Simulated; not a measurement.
# KTmS2, LC-ωPBE: a self-consistent calculation at fixed positions

Program: an electronic-structure code (development build), plane waves with its own PAW datasets. The cell matches entry 2020015 of the Crystallography Open Database, at 1.038 times its volume per atom.

## Input

Lengths are in Å, energies in eV and positions fractional. Keys for the starting density, mixing and convergence are left out.

```yaml
crystal:
  lattice:
    - [2.01296063, 1.16218214, 7.37155386]
    - [-2.01296063, 1.16218214, 7.37155386]
    - [0.0, -2.32436428, 7.37155386]
  atoms:
    - { symbol: K, position: [0.0, 0.0, 0.0], spin: 0.0 }
    - { symbol: Tm, position: [0.5, 0.5, 0.5], spin: 2.0 }
    - { symbol: S, position: [0.23376, 0.23376, 0.23376], spin: 0.0 }
    - { symbol: S, position: [0.76624, 0.76624, 0.76624], spin: 0.0 }
kpoints:
  mp_grid: { grid: [3, 3, 3], shift: [0, 0, 0] }
magnetization:
  spin_polarized: true
scf:
  occupations: { method: gaussian, width: 0.014 }
hamiltonian:
  pseudopotentials: { kind: paw }
  xc: lc_wpbe
basis:
  ecutwfc: 420
```

## Result

The hybrid ran on the mesh above. Its free energy and density were then corrected to a 5×5×5 mesh, by adding the change that a PBE run showed between the two meshes.

- Free energy: -16257.7608 eV per cell, -4064.4402 eV per atom (its zero depends on the PAW datasets)
- Valence electrons: 44
- Spin: collinear
- Total spin moment of the cell: about 2.0 μB

Electrons near each atom are the smooth valence density's integral over a sphere (radii in Å: K 1.40, Tm 1.40, S 1.32). The spheres may overlap, only waves up to 11 Å⁻¹ are summed, and the values aren't ionic charges. The spin moments are the program's own, from other spheres that don't overlap.

| Atom | Electrons | Spin moment, μB |
|---|---|---|
| K 1 | 7.85 | 0.00 |
| Tm 2 | 20.50 | 1.96 |
| S 3 | 5.43 | 0.01 |
| S 4 | 5.43 | 0.01 |

Long-wave Fourier components of the smooth valence density, as its integral over the cell times exp(-iG·r), in electrons:

| h k l | d, Å | Re | Im |
|---|---|---|---|
| 1 1 1 | 7.372 | -16.4 | 0.00 |
| 2 2 2 | 3.686 | 17.1 | 0.00 |
| 0 0 1 | 3.444 | -10.3 | 0.00 |
| 0 1 0 | 3.444 | -10.3 | 0.00 |
| 1 0 0 | 3.444 | -10.3 | 0.00 |
| 1 1 0 | 3.325 | 15.6 | 0.00 |
| 0 1 1 | 3.325 | 15.6 | 0.00 |
| 1 0 1 | 3.325 | 15.6 | 0.00 |
| 1 1 2 | 2.949 | 25.2 | 0.00 |
| 1 2 1 | 2.949 | 25.2 | 0.00 |
| 2 1 1 | 2.949 | 25.2 | 0.00 |
| 2 2 1 | 2.738 | -7.84 | 0.00 |
| 1 2 2 | 2.738 | -7.84 | 0.00 |
| 2 1 2 | 2.738 | -7.83 | 0.00 |

This state isn't known to be the ground state. A hybrid can settle in a wrong state on a partly filled d or f shell, so these values are doubtful.
